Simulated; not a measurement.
# Zr2Cr4CeF6Li2, PBE: a self-consistent calculation at fixed positions

Program: an electronic-structure code (development build), plane waves with its own PAW datasets. The cell is a stack of two films. It was generated, and needn't be a real material.

## Input

Lengths are in Å, energies in eV and positions fractional. Keys for the starting density, mixing and convergence are left out.

```yaml
crystal:
  lattice:
    - [5.254894, 0.139317, 0.021134]
    - [2.506794, -4.33211, -0.050096]
    - [0.038567, 0.127826, 9.412001]
  atoms:
    - { symbol: Zr, position: [0.799701, 0.5885, 0.237885] }
    - { symbol: Zr, position: [0.130963, 0.91866, 0.354063] }
    - { symbol: Cr, position: [0.293635, 0.101536, 0.094184] }
    - { symbol: Cr, position: [0.826648, 0.079012, 0.08753] }
    - { symbol: Cr, position: [0.306149, 0.573127, 0.080893] }
    - { symbol: Cr, position: [0.464268, 0.257431, 0.305993] }
    - { symbol: Ce, position: [0.006803, 0.133083, 0.799814] }
    - { symbol: F, position: [0.691073, 0.437899, 0.941387] }
    - { symbol: F, position: [0.313003, 0.146987, 0.937959] }
    - { symbol: F, position: [0.018862, 0.792251, 0.930789] }
    - { symbol: F, position: [0.693818, 0.135036, 0.666065] }
    - { symbol: F, position: [0.352735, 0.774449, 0.679979] }
    - { symbol: F, position: [0.032385, 0.443489, 0.659554] }
    - { symbol: Li, position: [0.34274, 0.456616, 0.543777] }
    - { symbol: Li, position: [0.682161, 0.785792, 0.53738] }
kpoints:
  mp_grid: { grid: [4, 4, 2], shift: [0.5, 0.5, 0.5] }
magnetization:
  spin_polarized: false
scf:
  occupations: { method: fermi_dirac }
  lower_state_search: "off"
hamiltonian:
  pseudopotentials: { kind: paw }
  xc: pbe
basis:
  ecutwfc: 420
```

## Result

- Free energy: -33714.9666 eV per cell, -2247.6644 eV per atom (its zero depends on the PAW datasets)
- Energy extrapolated to zero smearing: -33714.7031 eV per cell
- Valence electrons: 140
- k-points at the start of the run: 16
- Spin: not polarised

Electrons near each atom are the smooth valence density's integral over a sphere (radii in Å: Zr 1.40, Cr 1.40, Ce 1.40, F 0.96, Li 1.40). The spheres may overlap, only waves up to 11 Å⁻¹ are summed, and the values aren't ionic charges.

| Atom | Electrons |
|---|---|
| Zr 1 | 10.03 |
| Zr 2 | 10.02 |
| Cr 3 | 15.55 |
| Cr 4 | 13.80 |
| Cr 5 | 13.64 |
| Cr 6 | 13.38 |
| Ce 7 | 9.96 |
| F 8 | 6.77 |
| F 9 | 7.11 |
| F 10 | 6.83 |
| F 11 | 6.75 |
| F 12 | 6.73 |
| F 13 | 6.75 |
| Li 14 | 3.15 |
| Li 15 | 2.78 |

Long-wave Fourier components of the smooth valence density, as its integral over the cell times exp(-iG·r), in electrons:

| h k l | d, Å | Re | Im |
|---|---|---|---|
| 0 0 1 | 9.409 | 30.3 | -16.1 |
| 0 0 2 | 4.705 | -3.39 | -17.1 |
| 1 0 0 | 4.617 | 2.57 | -13.7 |
| 1 1 0 | 4.404 | 13.2 | 6.33 |
| 0 1 0 | 4.396 | 10.7 | -16.0 |
| 1 0 1 | 4.179 | 0.01 | 5.65 |
| 1 0 -1 | 4.112 | 8.41 | -16.7 |
| 0 1 -1 | 4.025 | 8.10 | -7.16 |
| 1 1 -1 | 4.000 | -4.21 | -3.79 |
| 1 1 1 | 3.977 | 17.4 | 2.88 |
| 0 1 1 | 3.942 | 3.50 | -7.43 |
| 1 0 2 | 3.329 | -2.36 | -2.88 |
| 1 0 -2 | 3.262 | 0.23 | -10.3 |
| 0 1 -2 | 3.256 | 1.81 | 1.63 |

This state isn't known to be the ground state.
